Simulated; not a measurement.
# F6Na2Ni2H, a composed functional: a self-consistent calculation at fixed positions

Program: an electronic-structure code (development build), plane waves with its own PAW datasets. The cell is a crystal's, with a point defect. It was generated, and needn't be a real material.

## Input

Lengths are in Å, energies in eV and positions fractional. Keys for the starting density, mixing and convergence are left out.

```yaml
crystal:
  lattice:
    - [3.214373, -0.139183, 0.107815]
    - [1.838493, -5.224204, 0.172338]
    - [-0.263704, 0.174301, -7.579872]
  atoms:
    - { symbol: F, position: [0.926213, 0.146897, 0.770159] }
    - { symbol: F, position: [0.074382, 0.877854, 0.223595] }
    - { symbol: F, position: [0.612923, 0.751748, 0.928753] }
    - { symbol: F, position: [0.35668, 0.249151, 0.437883] }
    - { symbol: F, position: [0.422764, 0.24841, 0.062826] }
    - { symbol: F, position: [0.623791, 0.733099, 0.570442] }
    - { symbol: Na, position: [0.292844, 0.495515, 0.74747] }
    - { symbol: Na, position: [0.756475, 0.522416, 0.246064] }
    - { symbol: Ni, position: [0.000829, 0.977655, 0.996359] }
    - { symbol: Ni, position: [0.972358, 0.01238, 0.469926] }
    - { symbol: H, position: [0.469779, 0.915357, 0.695192] }
kpoints:
  mp_grid: { grid: [6, 4, 3], shift: [0.0, 0.5, 0.0] }
magnetization:
  spin_polarized: false
scf:
  occupations: { method: fermi_dirac, width: 0.0173 }
  lower_state_search: "off"
hamiltonian:
  pseudopotentials: { kind: paw }
  xc: { exchange: slater, correlation: none }
basis:
  ecutwfc: 420
```

## Result

- Free energy: -18972.1044 eV per cell, -1724.7368 eV per atom (its zero depends on the PAW datasets)
- Energy extrapolated to zero smearing: -18972.0987 eV per cell
- Valence electrons: 97
- k-points at the start of the run: 36
- Spin: not polarised

Electrons near each atom are the smooth valence density's integral over a sphere (radii in Å: F 0.96, Na 1.40, Ni 1.38, H 0.66). The spheres may overlap, only waves up to 11 Å⁻¹ are summed, and the values aren't ionic charges.

| Atom | Electrons |
|---|---|
| F 1 | 6.62 |
| F 2 | 6.69 |
| F 3 | 6.64 |
| F 4 | 6.64 |
| F 5 | 6.62 |
| F 6 | 6.61 |
| Na 7 | 8.33 |
| Na 8 | 8.26 |
| Ni 9 | 18.00 |
| Ni 10 | 17.51 |
| H 11 | 0.44 |

Long-wave Fourier components of the smooth valence density, as the integral over the cell of the density times exp(-iG·r), in electrons:

| h k l | d, Å | Re | Im |
|---|---|---|---|
| 0 0 1 | 7.562 | 2.09 | -1.37 |
| 0 1 0 | 5.136 | 25.0 | 1.36 |
| 0 1 -1 | 4.333 | 1.99 | 6.49 |
| 0 1 1 | 4.169 | 1.46 | 0.26 |
| 0 0 2 | 3.781 | 18.2 | 4.73 |
| 1 1 0 | 3.132 | 23.5 | 1.86 |
| 0 1 -2 | 3.107 | 29.4 | -6.30 |
| 0 1 2 | 2.986 | 34.2 | 5.58 |
| 1 0 0 | 2.983 | 18.4 | 2.86 |
| 1 1 -1 | 2.975 | 4.82 | 2.13 |
| 1 0 -1 | 2.822 | -2.63 | 3.92 |
| 1 1 1 | 2.818 | 0.97 | 1.39 |
| 1 0 1 | 2.730 | 3.33 | -5.41 |
| 0 2 0 | 2.568 | 15.8 | -0.39 |

This state isn't known to be the ground state. Spin polarisation was switched off, and a magnetic state may lie much lower.
